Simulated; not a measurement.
# NiBr2, a composed functional: a self-consistent calculation at fixed positions

Program: an electronic-structure code (development build), plane waves with its own PAW datasets. The cell is a slab in vacuum. It was generated, and needn't be a real material.

## Input

Lengths are in Å, energies in eV and positions fractional. Keys for the starting density, mixing and convergence are left out.

```yaml
crystal:
  lattice:
    - [3.700756, 0.0, 0.0]
    - [-1.809243, -3.175985, 0.0]
    - [0.0, 0.0, 15.365468]
  atoms:
    - { symbol: Ni, position: [0.004817, 0.960408, 0.047834] }
    - { symbol: Br, position: [0.009786, 0.917848, 0.339142] }
    - { symbol: Br, position: [0.333372, 0.578689, 0.13031] }
kpoints:
  mp_grid: { grid: [6, 6, 1], shift: [0.0, 0.5, 0.0] }
magnetization:
  spin_polarized: false
scf:
  occupations: { method: fermi_dirac }
  lower_state_search: "off"
hamiltonian:
  pseudopotentials: { kind: paw }
  xc:
    exchange: { pbe: { weight: 1.0, kappa: 1.072, mu: 0.2222 } }
    correlation: { pbe: { weight: 1.0, beta: 0.0701 } }
basis:
  ecutwfc: 420
```

## Result

- Free energy: -11414.8442 eV per cell, -3804.9481 eV per atom (its zero depends on the PAW datasets)
- Energy extrapolated to zero smearing: -11414.7309 eV per cell
- Valence electrons: 32
- k-points at the start of the run: 18
- Spin: not polarised

Electrons near each atom are the smooth valence density's integral over a sphere (radii in Å: Ni 1.38, Br 1.40). The spheres may overlap, only waves up to 11 Å⁻¹ are summed, and the values aren't ionic charges.

| Atom | Electrons |
|---|---|
| Ni 1 | 17.21 |
| Br 2 | 5.76 |
| Br 3 | 6.06 |

Long-wave Fourier components of the smooth valence density, as the integral over the cell of the density times exp(-iG·r), in electrons:

| h k l | d, Å | Re | Im |
|---|---|---|---|
| 0 0 1 | 15.366 | 17.9 | -16.0 |
| 0 0 2 | 7.683 | 11.0 | -10.2 |
| 0 0 3 | 5.122 | 11.1 | -16.5 |
| 0 0 4 | 3.841 | -1.05 | -16.7 |
| 1 0 0 | 3.216 | 15.6 | -3.37 |
| 1 -1 0 | 3.180 | 16.1 | -2.43 |
| 0 1 0 | 3.176 | 13.5 | 6.41 |
| 1 0 1 | 3.147 | 8.37 | -7.75 |
| 1 0 -1 | 3.147 | 12.8 | 3.49 |
| 1 -1 1 | 3.114 | 11.0 | -6.84 |
| 1 -1 -1 | 3.114 | 11.8 | 5.48 |
| 0 1 1 | 3.110 | 12.9 | -0.89 |
| 0 1 -1 | 3.110 | 6.27 | 7.70 |
| 0 0 5 | 3.073 | -1.91 | -8.83 |

This state isn't known to be the ground state. Spin polarisation was switched off, and a magnetic state may lie much lower.
